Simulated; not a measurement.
# Y3Ga3Mg3, r2SCAN: a self-consistent calculation at fixed positions

Program: an electronic-structure code (development build), plane waves with its own PAW datasets. The cell is strained, with displaced atoms. It was generated, and needn't be a real material.

## Input

Lengths are in Å, energies in eV and positions fractional. Keys for the starting density, mixing and convergence are left out.

```yaml
crystal:
  lattice:
    - [3.670614, 6.358862, 0.008809]
    - [-3.661921, 6.353843, -0.001914]
    - [0.006521, 0.002421, 4.463738]
  atoms:
    - { symbol: "Y", position: [0.591143, 0.419709, 0.499612] }
    - { symbol: "Y", position: [0.41276, 0.000226, 0.517679] }
    - { symbol: "Y", position: [0.001882, 0.564691, 0.502393] }
    - { symbol: Ga, position: [0.352151, 0.321454, 0.006004] }
    - { symbol: Ga, position: [0.659218, 0.675332, 0.996978] }
    - { symbol: Ga, position: [0.997465, 0.009424, 0.497325] }
    - { symbol: Mg, position: [0.239046, 0.757236, 0.024859] }
    - { symbol: Mg, position: [0.751559, 0.004694, 0.004827] }
    - { symbol: Mg, position: [0.995911, 0.241946, 0.994932] }
kpoints:
  mp_grid: { grid: [3, 3, 4], shift: [0.0, 0.5, 0.0] }
magnetization:
  spin_polarized: false
scf:
  occupations: { method: fermi_dirac }
  lower_state_search: "off"
hamiltonian:
  pseudopotentials: { kind: paw }
  xc: r2scan
basis:
  ecutwfc: 500
```

## Result

- Free energy: -28734.2584 eV per cell, -3192.6954 eV per atom (its zero depends on the PAW datasets)
- Energy extrapolated to zero smearing: -28734.2186 eV per cell
- Valence electrons: 102
- k-points at the start of the run: 19
- Spin: not polarised

Electrons near each atom are the smooth valence density's integral over a sphere (radii in Å: Y 1.40, Ga 1.40, Mg 1.40). The spheres may overlap, only waves up to 11 Å⁻¹ are summed, and the values aren't ionic charges.

| Atom | Electrons |
|---|---|
| Y 1 | 8.79 |
| Y 2 | 8.79 |
| Y 3 | 8.76 |
| Ga 4 | 12.10 |
| Ga 5 | 12.11 |
| Ga 6 | 12.10 |
| Mg 7 | 8.95 |
| Mg 8 | 8.98 |
| Mg 9 | 8.99 |

Long-wave Fourier components of the smooth valence density, as the integral over the cell of the density times exp(-iG·r), in electrons:

| h k l | d, Å | Re | Im |
|---|---|---|---|
| 1 1 0 | 6.356 | 3.47 | -1.64 |
| 1 0 0 | 6.355 | 1.78 | 1.01 |
| 0 1 0 | 6.348 | 4.06 | -1.90 |
| 0 0 1 | 4.464 | 13.3 | -0.74 |
| 2 1 0 | 3.671 | 16.1 | -4.35 |
| 1 2 0 | 3.667 | 16.5 | 2.38 |
| 1 -1 0 | 3.666 | 14.2 | 2.98 |
| 1 0 1 | 3.658 | -9.97 | 0.10 |
| 1 1 1 | 3.655 | -5.20 | 0.02 |
| 0 1 -1 | 3.655 | -6.40 | 0.51 |
| 1 1 -1 | 3.651 | -7.87 | 4.02 |
| 0 1 1 | 3.648 | -4.65 | 1.04 |
| 1 0 -1 | 3.647 | -7.83 | 0.86 |
| 2 2 0 | 3.178 | 3.86 | -0.43 |

This state isn't known to be the ground state.
